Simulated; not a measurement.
# Gd2N2, PBEsol: a self-consistent calculation at fixed positions

Program: an electronic-structure code (development build), plane waves with its own PAW datasets. The cell is a known structure type with other elements put in, at an estimated volume. It was generated, and needn't be a real material.

## Input

Lengths are in Å, energies in eV and positions fractional. Keys for the starting density, mixing and convergence are left out.

```yaml
crystal:
  lattice:
    - [4.81474432, 2.40737216, 2.40737216]
    - [2.40737216, 4.81474432, 2.40737216]
    - [2.40737216, 2.40737216, 4.81474432]
  atoms:
    - { symbol: Gd, position: [0.0, 0.0, 0.0], spin: 7.0 }
    - { symbol: Gd, position: [0.5, 0.5, 0.5], spin: 7.0 }
    - { symbol: "N", position: [0.25, 0.25, 0.25] }
    - { symbol: "N", position: [0.75, 0.75, 0.75] }
kpoints:
  mp_grid: { grid: [6, 6, 6], shift: [0.5, 0.5, 0.5] }
magnetization:
  spin_polarized: true
scf:
  occupations: { method: gaussian, width: 0.0381 }
hamiltonian:
  pseudopotentials: { kind: paw }
  xc: pbesol
basis:
  ecutwfc: 420
```

## Result

- Free energy: -19219.5954 eV per cell, -4804.8988 eV per atom (its zero depends on the PAW datasets)
- Energy extrapolated to zero smearing: -19219.5954 eV per cell
- Valence electrons: 46
- k-points at the start of the run: 28
- Spin: collinear
- Total spin moment of the cell: about 13.9 μB

Electrons near each atom are the smooth valence density's integral over a sphere (radii in Å: Gd 1.40, N 1.02). The spheres may overlap, only waves up to 11 Å⁻¹ are summed, and the values aren't ionic charges. The spin moments are the program's own, from other spheres that don't overlap.

| Atom | Electrons | Spin moment, μB |
|---|---|---|
| Gd 1 | 16.03 | 6.82 |
| Gd 2 | 16.03 | 6.82 |
| N 3 | 4.87 | -0.11 |
| N 4 | 4.87 | -0.11 |

Long-wave Fourier components of the smooth valence density, as its integral over the cell times exp(-iG·r), in electrons:

| h k l | d, Å | Re | Im |
|---|---|---|---|
| 0 1 1 | 2.780 | 13.0 | 0.00 |
| 1 0 1 | 2.780 | 13.0 | 0.00 |
| 1 1 0 | 2.780 | 13.0 | 0.00 |
| 2 2 2 | 2.780 | 13.0 | 0.00 |
| 1 1 2 | 2.407 | 22.3 | 0.00 |
| 1 2 1 | 2.407 | 22.3 | 0.00 |
| 2 1 1 | 2.407 | 22.3 | 0.00 |
| 0 1 -1 | 1.702 | 12.5 | 0.00 |
| 1 0 -1 | 1.702 | 12.5 | 0.00 |
| 1 -1 0 | 1.702 | 12.5 | 0.00 |
| 2 3 3 | 1.702 | 12.5 | 0.00 |
| 3 2 3 | 1.702 | 12.5 | 0.00 |
| 3 3 2 | 1.702 | 12.5 | 0.00 |
| 0 0 2 | 1.452 | 4.81 | 0.00 |

This state isn't known to be the ground state.
